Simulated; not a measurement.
# Cs2Zr2Cu2Se6, PBE: a self-consistent calculation at fixed positions

Program: an electronic-structure code (development build), plane waves with its own PAW datasets. The cell is strained, with displaced atoms. It was generated, and needn't be a real material.

## Input

Lengths are in Å, energies in eV and positions fractional. Keys for the starting density, mixing and convergence are left out.

```yaml
crystal:
  lattice:
    - [3.790773, 0.014748, -0.010883]
    - [1.865458, -7.744659, -0.0225]
    - [0.028482, -0.022001, -10.030629]
  atoms:
    - { symbol: Cs, position: [0.76919, 0.500137, 0.766775] }
    - { symbol: Cs, position: [0.241713, 0.498001, 0.263053] }
    - { symbol: Zr, position: [0.970702, 0.991131, 0.017107] }
    - { symbol: Zr, position: [0.993374, 0.029141, 0.498099] }
    - { symbol: Cu, position: [0.48351, 0.073261, 0.74929] }
    - { symbol: Cu, position: [0.543402, 0.926911, 0.272782] }
    - { symbol: Se, position: [0.393268, 0.217713, 0.931491] }
    - { symbol: Se, position: [0.600313, 0.767298, 0.445978] }
    - { symbol: Se, position: [0.597812, 0.763994, 0.054232] }
    - { symbol: Se, position: [0.397309, 0.225384, 0.539972] }
    - { symbol: Se, position: [0.070578, 0.911024, 0.761977] }
    - { symbol: Se, position: [0.928077, 0.115349, 0.257711] }
kpoints:
  mp_grid: { grid: [5, 3, 2], shift: [0.0, 0.5, 0.5] }
magnetization:
  spin_polarized: false
scf:
  occupations: { method: fermi_dirac }
  lower_state_search: "off"
hamiltonian:
  pseudopotentials: { kind: paw }
  xc: pbe
basis:
  ecutwfc: 420
```

## Result

- Free energy: -65785.3696 eV per cell, -5482.1141 eV per atom (its zero depends on the PAW datasets)
- Energy extrapolated to zero smearing: -65785.3530 eV per cell
- Valence electrons: 176
- k-points at the start of the run: 15
- Spin: not polarised

Electrons near each atom are the smooth valence density's integral over a sphere (radii in Å: Cs 1.40, Zr 1.40, Cu 1.40, Se 1.40). The spheres may overlap, only waves up to 11 Å⁻¹ are summed, and the values aren't ionic charges.

| Atom | Electrons |
|---|---|
| Cs 1 | 6.74 |
| Cs 2 | 6.73 |
| Zr 3 | 10.11 |
| Zr 4 | 10.20 |
| Cu 5 | 19.21 |
| Cu 6 | 19.03 |
| Se 7 | 15.35 |
| Se 8 | 15.32 |
| Se 9 | 15.21 |
| Se 10 | 15.37 |
| Se 11 | 15.34 |
| Se 12 | 15.37 |

Long-wave Fourier components of the smooth valence density, as its integral over the cell times exp(-iG·r), in electrons:

| h k l | d, Å | Re | Im |
|---|---|---|---|
| 0 0 1 | 10.030 | -3.11 | -1.17 |
| 0 1 0 | 7.752 | 70.8 | -3.03 |
| 0 1 1 | 6.147 | 15.6 | 4.46 |
| 0 1 -1 | 6.120 | -19.2 | 1.88 |
| 0 0 2 | 5.015 | -12.0 | 12.4 |
| 0 1 2 | 4.219 | -17.2 | 6.09 |
| 0 1 -2 | 4.202 | -19.9 | -2.84 |
| 0 2 0 | 3.876 | 1.52 | -6.80 |
| 1 0 0 | 3.689 | -33.1 | 3.61 |
| 1 1 0 | 3.676 | -27.3 | -0.55 |
| 0 2 1 | 3.621 | 6.82 | 5.26 |
| 0 2 -1 | 3.610 | -6.09 | -1.63 |
| 1 0 1 | 3.467 | 21.0 | -0.42 |
| 1 1 1 | 3.459 | -13.6 | 0.41 |

This state isn't known to be the ground state.
